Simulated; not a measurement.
# O, a composed functional: a self-consistent calculation at fixed positions

Program: an electronic-structure code (development build), plane waves with its own PAW datasets. The system is an isolated atom, molecule or cluster in a periodic box.

## Input

Lengths are in Å, energies in eV and positions fractional. Keys for the starting density, mixing and convergence are left out.

```yaml
crystal:
  lattice:
    - [8.55902, 0.0, 0.0]
    - [0.0, 8.735265, 0.0]
    - [0.0, 0.0, 11.962358]
  atoms:
    - { symbol: O, position: [0.797971, 0.003552, 0.583657] }
kpoints:
  mp_grid: { grid: [1, 1, 1], shift: [0.0, 0.0, 0.0] }
magnetization:
  spin_polarized: false
scf:
  occupations: { method: fermi_dirac }
  lower_state_search: "off"
hamiltonian:
  pseudopotentials: { kind: paw }
  xc: { exchange: r2scan, correlation: pbesol }
basis:
  ecutwfc: 500
```

## Result

- Free energy: -561.6391 eV per cell, -561.6391 eV per atom (its zero depends on the PAW datasets)
- Energy extrapolated to zero smearing: -561.4481 eV per cell
- Valence electrons: 6
- k-points at the start of the run: 1
- Spin: not polarised

Electrons near each atom are the smooth valence density's integral over a sphere (radii in Å: O 0.95). The spheres may overlap, only waves up to 11 Å⁻¹ are summed, and the values aren't ionic charges.

| Atom | Electrons |
|---|---|
| O 1 | 5.03 |

Long-wave Fourier components of the smooth valence density, as its integral over the cell times exp(-iG·r), in electrons:

| h k l | d, Å | Re | Im |
|---|---|---|---|
| 0 0 1 | 11.962 | -5.07 | 2.94 |
| 0 1 0 | 8.735 | 5.73 | -0.13 |
| 1 0 0 | 8.559 | 1.70 | 5.46 |
| 0 1 1 | 7.055 | -4.78 | 2.92 |
| 0 1 -1 | 7.055 | -4.90 | -2.70 |
| 1 0 1 | 6.961 | -4.11 | -3.78 |
| 1 0 -1 | 6.961 | 1.24 | -5.45 |
| 1 1 0 | 6.114 | 1.74 | 5.19 |
| 1 -1 0 | 6.114 | 1.51 | 5.26 |
| 0 0 2 | 5.981 | 2.71 | -4.73 |
| 1 1 1 | 5.444 | -4.02 | -3.53 |
| 1 1 -1 | 5.444 | 1.07 | -5.24 |
| 1 -1 1 | 5.444 | -3.85 | -3.71 |
| 1 -1 -1 | 5.444 | 1.30 | -5.19 |

This state isn't known to be the ground state.
